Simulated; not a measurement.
# CsFe2PSb, r2SCAN: a self-consistent calculation at fixed positions

Program: an electronic-structure code (development build), plane waves with its own PAW datasets. The cell is a crystal's, with a point defect. It was generated, and needn't be a real material.

## Input

Lengths are in Å, energies in eV and positions fractional. Keys for the starting density, mixing and convergence are left out.

```yaml
crystal:
  lattice:
    - [0.00323, 4.04029, -0.0797]
    - [3.776981, 0.00323, -0.029886]
    - [1.944535, 2.166913, -7.393019]
  atoms:
    - { symbol: Cs, position: [0.982046, 0.942767, 0.031948] }
    - { symbol: Fe, position: [0.751365, 0.277577, 0.475556] }
    - { symbol: Fe, position: [0.189203, 0.766038, 0.522651] }
    - { symbol: P, position: [0.387091, 0.394662, 0.280326] }
    - { symbol: Sb, position: [0.702281, 0.6274, 0.7358] }
kpoints:
  mp_grid: { grid: [5, 5, 3], shift: [0.5, 0.5, 0.5] }
magnetization:
  spin_polarized: false
scf:
  occupations: { method: fermi_dirac, width: 0.0337 }
  lower_state_search: "off"
hamiltonian:
  pseudopotentials: { kind: paw }
  xc: r2scan
basis:
  ecutwfc: 500
```

## Result

- Free energy: -21912.6785 eV per cell, -4382.5357 eV per atom (its zero depends on the PAW datasets)
- Energy extrapolated to zero smearing: -21912.6627 eV per cell
- Valence electrons: 61
- k-points at the start of the run: 38
- Spin: not polarised

Electrons near each atom are the smooth valence density's integral over a sphere (radii in Å: Cs 1.40, Fe 1.40, P 1.39, Sb 1.40). The spheres may overlap, only waves up to 11 Å⁻¹ are summed, and the values aren't ionic charges.

| Atom | Electrons |
|---|---|
| Cs 1 | 6.77 |
| Fe 2 | 15.51 |
| Fe 3 | 15.80 |
| P 4 | 4.43 |
| Sb 5 | 13.42 |

Long-wave Fourier components of the smooth valence density, as its integral over the cell times exp(-iG·r), in electrons:

| h k l | d, Å | Re | Im |
|---|---|---|---|
| 0 0 1 | 7.333 | -24.6 | 7.66 |
| 1 0 1 | 3.933 | -8.01 | -2.31 |
| 1 0 0 | 3.854 | 4.19 | 9.78 |
| 0 1 1 | 3.671 | -6.60 | -4.55 |
| 0 0 2 | 3.667 | 15.5 | -2.30 |
| 0 1 0 | 3.644 | -6.21 | 7.45 |
| 1 0 2 | 3.175 | 7.00 | -9.02 |
| 1 0 -1 | 3.055 | 5.35 | 0.20 |
| 0 1 2 | 3.011 | 17.8 | -5.55 |
| 0 1 -1 | 2.967 | 14.7 | 5.33 |
| 1 1 1 | 2.760 | -10.3 | -4.48 |
| 1 -1 0 | 2.757 | -9.07 | -11.2 |
| 1 1 2 | 2.616 | 24.9 | 7.90 |
| 1 -1 1 | 2.594 | 24.4 | 11.9 |

This state isn't known to be the ground state.
